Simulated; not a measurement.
# ZrP6Cs2, r2SCAN: a self-consistent calculation at fixed positions

Program: an electronic-structure code (development build), plane waves with its own PAW datasets. The cell is a known structure type with other elements put in, at an estimated volume. It was generated, and needn't be a real material.

## Input

Lengths are in Å, energies in eV and positions fractional. Keys for the starting density, mixing and convergence are left out.

```yaml
crystal:
  lattice:
    - [3.456701, 5.987179, 0.0]
    - [-3.456701, 5.987179, 0.0]
    - [0.0, 0.0, 5.403455]
  atoms:
    - { symbol: Zr, position: [0.0, 0.0, 0.0] }
    - { symbol: P, position: [0.16, 0.68, 0.198] }
    - { symbol: P, position: [0.16, 0.16, 0.198] }
    - { symbol: P, position: [0.68, 0.16, 0.198] }
    - { symbol: P, position: [0.84, 0.32, 0.802] }
    - { symbol: P, position: [0.32, 0.84, 0.802] }
    - { symbol: P, position: [0.84, 0.84, 0.802] }
    - { symbol: Cs, position: [0.3333, 0.3334, 0.692] }
    - { symbol: Cs, position: [0.6667, 0.6666, 0.308] }
kpoints:
  mp_grid: { grid: [3, 3, 4], shift: [0.0, 0.0, 0.0] }
magnetization:
  spin_polarized: false
scf:
  occupations: { method: fermi_dirac }
  lower_state_search: "off"
hamiltonian:
  pseudopotentials: { kind: paw }
  xc: r2scan
basis:
  ecutwfc: 500
```

## Result

- Free energy: -20113.7200 eV per cell, -2234.8578 eV per atom (its zero depends on the PAW datasets)
- Energy extrapolated to zero smearing: -20113.6214 eV per cell
- Valence electrons: 60
- k-points at the start of the run: 14
- Spin: not polarised

Electrons near each atom are the smooth valence density's integral over a sphere (radii in Å: Zr 1.40, P 1.39, Cs 1.40). The spheres may overlap, only waves up to 11 Å⁻¹ are summed, and the values aren't ionic charges.

| Atom | Electrons |
|---|---|
| Zr 1 | 11.79 |
| P 2 | 4.43 |
| P 3 | 4.43 |
| P 4 | 4.43 |
| P 5 | 4.43 |
| P 6 | 4.43 |
| P 7 | 4.43 |
| Cs 8 | 6.74 |
| Cs 9 | 6.74 |

Long-wave Fourier components of the smooth valence density, as its integral over the cell times exp(-iG·r), in electrons:

| h k l | d, Å | Re | Im |
|---|---|---|---|
| 0 1 0 | 5.987 | 8.35 | 0.00 |
| 1 0 0 | 5.987 | 8.36 | 0.00 |
| 1 1 0 | 5.987 | 8.36 | 0.00 |
| 0 0 1 | 5.404 | 12.1 | 0.00 |
| 0 1 1 | 4.011 | 14.1 | 0.00 |
| 0 1 -1 | 4.011 | 7.34 | 0.00 |
| 1 0 1 | 4.011 | 14.1 | 0.00 |
| 1 0 -1 | 4.011 | 7.33 | 0.00 |
| 1 1 1 | 4.011 | 7.33 | 0.00 |
| 1 1 -1 | 4.011 | 14.1 | 0.00 |
| 1 2 0 | 3.457 | 10.4 | 0.00 |
| 1 -1 0 | 3.457 | 10.4 | 0.00 |
| 2 1 0 | 3.457 | 10.4 | 0.00 |
| 0 2 0 | 2.994 | -2.05 | 0.00 |

This state isn't known to be the ground state.
